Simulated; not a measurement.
# Bi4I4S4, LDA: a self-consistent calculation at fixed positions

Program: an electronic-structure code (development build), plane waves with its own PAW datasets. The cell is a slab in vacuum. It was generated, and needn't be a real material.

## Input

Lengths are in Å, energies in eV and positions fractional. Keys for the starting density, mixing and convergence are left out.

```yaml
crystal:
  lattice:
    - [4.212519, 0.0, 0.0]
    - [-0.061855, -10.05679, 0.0]
    - [0.0, 0.0, 24.9722641]
  atoms:
    - { symbol: Bi, position: [0.174191, 0.105872, 0.56234967] }
    - { symbol: Bi, position: [0.702768, 0.874354, 0.4704157] }
    - { symbol: Bi, position: [0.291262, 0.368004, 0.40210295] }
    - { symbol: Bi, position: [0.743372, 0.602902, 0.63136798] }
    - { symbol: I, position: [0.283816, 0.771883, 0.35955462] }
    - { symbol: I, position: [0.757407, 0.194109, 0.36022715] }
    - { symbol: I, position: [0.280978, 0.711158, 0.5112967] }
    - { symbol: I, position: [0.635786, 0.307351, 0.51943242] }
    - { symbol: S, position: [0.170334, 0.040389, 0.45615182] }
    - { symbol: S, position: [0.755407, 0.953658, 0.56891997] }
    - { symbol: S, position: [0.315994, 0.464562, 0.64044539] }
    - { symbol: S, position: [0.762341, 0.513541, 0.39786032] }
kpoints:
  mp_grid: { grid: [4, 2, 1], shift: [0.0, 0.5, 0.0] }
magnetization:
  spin_polarized: false
scf:
  occupations: { method: fermi_dirac }
hamiltonian:
  pseudopotentials: { kind: paw }
  xc: lda
basis:
  ecutwfc: 420
efield:
  axis: 3
  dipole_correction: true
```

## Result

- Free energy: -81243.1280 eV per cell, -6770.2607 eV per atom (its zero depends on the PAW datasets)
- Energy extrapolated to zero smearing: -81243.0182 eV per cell
- Valence electrons: 152
- k-points at the start of the run: 4
- Spin: not polarised

Electrons near each atom are the smooth valence density's integral over a sphere (radii in Å: Bi 1.40, I 1.40, S 1.32). The spheres may overlap, only waves up to 11 Å⁻¹ are summed, and the values aren't ionic charges.

| Atom | Electrons |
|---|---|
| Bi 1 | 12.84 |
| Bi 2 | 12.84 |
| Bi 3 | 12.78 |
| Bi 4 | 12.83 |
| I 5 | 14.98 |
| I 6 | 15.12 |
| I 7 | 15.20 |
| I 8 | 15.10 |
| S 9 | 5.21 |
| S 10 | 5.43 |
| S 11 | 5.29 |
| S 12 | 5.22 |

Long-wave Fourier components of the smooth valence density, as its integral over the cell times exp(-iG·r), in electrons:

| h k l | d, Å | Re | Im |
|---|---|---|---|
| 0 0 1 | 24.972 | -125 | -15.6 |
| 0 0 2 | 12.486 | 62.2 | 18.8 |
| 0 1 0 | 10.057 | -1.87 | 0.28 |
| 0 1 1 | 9.329 | -7.25 | -7.31 |
| 0 1 -1 | 9.329 | 3.17 | 7.50 |
| 0 0 3 | 8.324 | -3.33 | -6.71 |
| 0 1 2 | 7.832 | 16.8 | 5.98 |
| 0 1 -2 | 7.832 | 4.67 | -6.44 |
| 0 1 3 | 6.412 | -18.5 | 2.06 |
| 0 1 -3 | 6.412 | -16.5 | -5.51 |
| 0 0 4 | 6.243 | -20.3 | -12.2 |
| 0 1 4 | 5.304 | 9.09 | -7.55 |
| 0 1 -4 | 5.304 | 24.8 | 20.4 |
| 0 2 0 | 5.028 | -25.5 | -0.31 |

This state isn't known to be the ground state.
